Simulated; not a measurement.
# O6F2K6C2, PBE: a self-consistent calculation at fixed positions

Program: an electronic-structure code (development build), plane waves with its own PAW datasets. The cell is a known structure type with other elements put in, then strained and with its atoms displaced. It was generated, and needn't be a real material.

## Input

Lengths are in Å, energies in eV and positions fractional. Keys for the starting density, mixing and convergence are left out.

```yaml
crystal:
  lattice:
    - [3.686717, 2.153867, 5.799238]
    - [-3.74623, 2.198821, 5.821675]
    - [0.009175, -4.367572, 5.816202]
  atoms:
    - { symbol: O, position: [0.918457, 0.745345, 0.586803] }
    - { symbol: O, position: [0.580728, 0.921109, 0.745477] }
    - { symbol: O, position: [0.75706, 0.583728, 0.910864] }
    - { symbol: O, position: [0.082933, 0.250443, 0.411699] }
    - { symbol: O, position: [0.420376, 0.078178, 0.240683] }
    - { symbol: O, position: [0.248011, 0.413922, 0.077282] }
    - { symbol: F, position: [0.987713, 0.003894, 0.004962] }
    - { symbol: F, position: [0.501885, 0.49088, 0.500115] }
    - { symbol: K, position: [0.32505, 0.751137, 0.179913] }
    - { symbol: K, position: [0.176801, 0.316504, 0.761849] }
    - { symbol: K, position: [0.745703, 0.18048, 0.312744] }
    - { symbol: K, position: [0.687201, 0.24957, 0.808909] }
    - { symbol: K, position: [0.809893, 0.677279, 0.264592] }
    - { symbol: K, position: [0.239231, 0.822943, 0.690069] }
    - { symbol: C, position: [0.747821, 0.755686, 0.749221] }
    - { symbol: C, position: [0.250588, 0.247333, 0.248707] }
kpoints:
  mp_grid: { grid: [3, 3, 3], shift: [0.0, 0.0, 0.0] }
magnetization:
  spin_polarized: false
scf:
  occupations: { method: fermi_dirac, width: 0.0204 }
  lower_state_search: "off"
hamiltonian:
  pseudopotentials: { kind: paw }
  xc: pbe
basis:
  ecutwfc: 420
```

## Result

- Free energy: -14760.8676 eV per cell, -922.5542 eV per atom (its zero depends on the PAW datasets)
- Energy extrapolated to zero smearing: -14760.8676 eV per cell
- Valence electrons: 112
- k-points at the start of the run: 14
- Spin: not polarised

Electrons near each atom are the smooth valence density's integral over a sphere (radii in Å: O 0.95, F 0.96, K 1.40, C 1.06). The spheres may overlap, only waves up to 11 Å⁻¹ are summed, and the values aren't ionic charges.

| Atom | Electrons |
|---|---|
| O 1 | 6.02 |
| O 2 | 6.03 |
| O 3 | 5.99 |
| O 4 | 6.03 |
| O 5 | 5.99 |
| O 6 | 5.96 |
| F 7 | 6.70 |
| F 8 | 6.69 |
| K 9 | 7.84 |
| K 10 | 7.85 |
| K 11 | 7.85 |
| K 12 | 7.85 |
| K 13 | 7.84 |
| K 14 | 7.83 |
| C 15 | 6.48 |
| C 16 | 6.34 |

Long-wave Fourier components of the smooth valence density, as the integral over the cell of the density times exp(-iG·r), in electrons:

| h k l | d, Å | Re | Im |
|---|---|---|---|
| 0 0 1 | 6.130 | 0.50 | 0.38 |
| 0 1 0 | 6.096 | 0.40 | -0.81 |
| 1 0 0 | 6.021 | 0.28 | 1.11 |
| 1 1 1 | 5.812 | -1.09 | -0.18 |
| 1 1 0 | 5.229 | -4.11 | -0.19 |
| 1 0 1 | 5.199 | -3.11 | -0.17 |
| 0 1 1 | 5.190 | -3.08 | -0.96 |
| 0 1 -1 | 3.782 | 8.64 | -0.40 |
| 1 0 -1 | 3.743 | 7.98 | -2.47 |
| 1 -1 0 | 3.716 | 7.46 | 0.03 |
| 1 1 2 | 3.631 | 27.0 | -0.23 |
| 1 2 1 | 3.627 | 28.0 | 1.00 |
| 2 1 1 | 3.598 | 27.5 | 2.32 |
| 1 1 -1 | 3.215 | 0.50 | -0.29 |

This state isn't known to be the ground state.
